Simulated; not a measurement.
# Au4Y6, a composed functional: a self-consistent calculation at fixed positions

Program: an electronic-structure code (development build), plane waves with its own PAW datasets. The cell is strained, with displaced atoms. It was generated, and needn't be a real material.

## Input

Lengths are in Å, energies in eV and positions fractional. Keys for the starting density, mixing and convergence are left out.

```yaml
crystal:
  lattice:
    - [8.259238, -0.004184, -0.00689]
    - [-0.004184, 8.290926, 0.001844]
    - [-0.00334, 0.000894, 4.030676]
  atoms:
    - { symbol: Au, position: [0.628726, 0.149457, 0.99725] }
    - { symbol: Au, position: [0.86548, 0.613608, 0.011046] }
    - { symbol: Au, position: [0.383488, 0.889429, 0.983416] }
    - { symbol: Au, position: [0.126497, 0.382227, 0.100784] }
    - { symbol: "Y", position: [0.937172, 0.985865, 0.01647] }
    - { symbol: "Y", position: [0.522491, 0.490424, 0.996589] }
    - { symbol: "Y", position: [0.182289, 0.607554, 0.532986] }
    - { symbol: "Y", position: [0.356501, 0.154218, 0.491534] }
    - { symbol: "Y", position: [0.810965, 0.367558, 0.471826] }
    - { symbol: "Y", position: [0.665506, 0.84278, 0.518075] }
kpoints:
  mp_grid: { grid: [1, 1, 3], shift: [0, 0, 0] }
magnetization:
  spin_polarized: false
scf:
  occupations: { method: fermi_dirac }
hamiltonian:
  pseudopotentials: { kind: paw }
  xc: { exchange: pbesol, correlation: pbesol, exx: { coeff: 0.092 } }
basis:
  ecutwfc: 420
```

## Result

The hybrid ran on the mesh above. Its free energy and density were then corrected to a 2×2×5 mesh, by adding the change that a PBEsol run showed between the two meshes.

- Free energy: -74900.4021 eV per cell, -7490.0402 eV per atom (its zero depends on the PAW datasets)
- Valence electrons: 142
- k-points at the start of the run: 2
- Spin: not polarised

Electrons near each atom are the smooth valence density's integral over a sphere (radii in Å: Au 1.40, Y 1.40). The spheres may overlap, only waves up to 11 Å⁻¹ are summed, and the values aren't ionic charges.

| Atom | Electrons |
|---|---|
| Au 1 | 17.96 |
| Au 2 | 17.92 |
| Au 3 | 17.83 |
| Au 4 | 17.93 |
| Y 5 | 8.77 |
| Y 6 | 8.83 |
| Y 7 | 8.82 |
| Y 8 | 8.75 |
| Y 9 | 8.86 |
| Y 10 | 8.80 |

Long-wave Fourier components of the smooth valence density, as its integral over the cell times exp(-iG·r), in electrons:

| h k l | d, Å | Re | Im |
|---|---|---|---|
| 0 1 0 | 8.291 | -5.77 | -4.06 |
| 1 0 0 | 8.259 | -5.24 | 7.67 |
| 1 -1 0 | 5.854 | -26.6 | -1.50 |
| 1 1 0 | 5.848 | -27.6 | 3.63 |
| 0 2 0 | 4.146 | 11.1 | 2.77 |
| 2 0 0 | 4.130 | -4.36 | 3.18 |
| 0 0 1 | 4.031 | 41.2 | -7.78 |
| 1 -2 0 | 3.707 | -10.7 | -3.31 |
| 1 2 0 | 3.704 | 22.3 | -2.59 |
| 2 -1 0 | 3.698 | 26.7 | 9.85 |
| 2 1 0 | 3.695 | -18.0 | 9.80 |
| 0 1 1 | 3.626 | -6.02 | 7.14 |
| 1 0 -1 | 3.625 | 1.60 | 14.0 |
| 0 1 -1 | 3.624 | 10.0 | -6.99 |

This state isn't known to be the ground state.
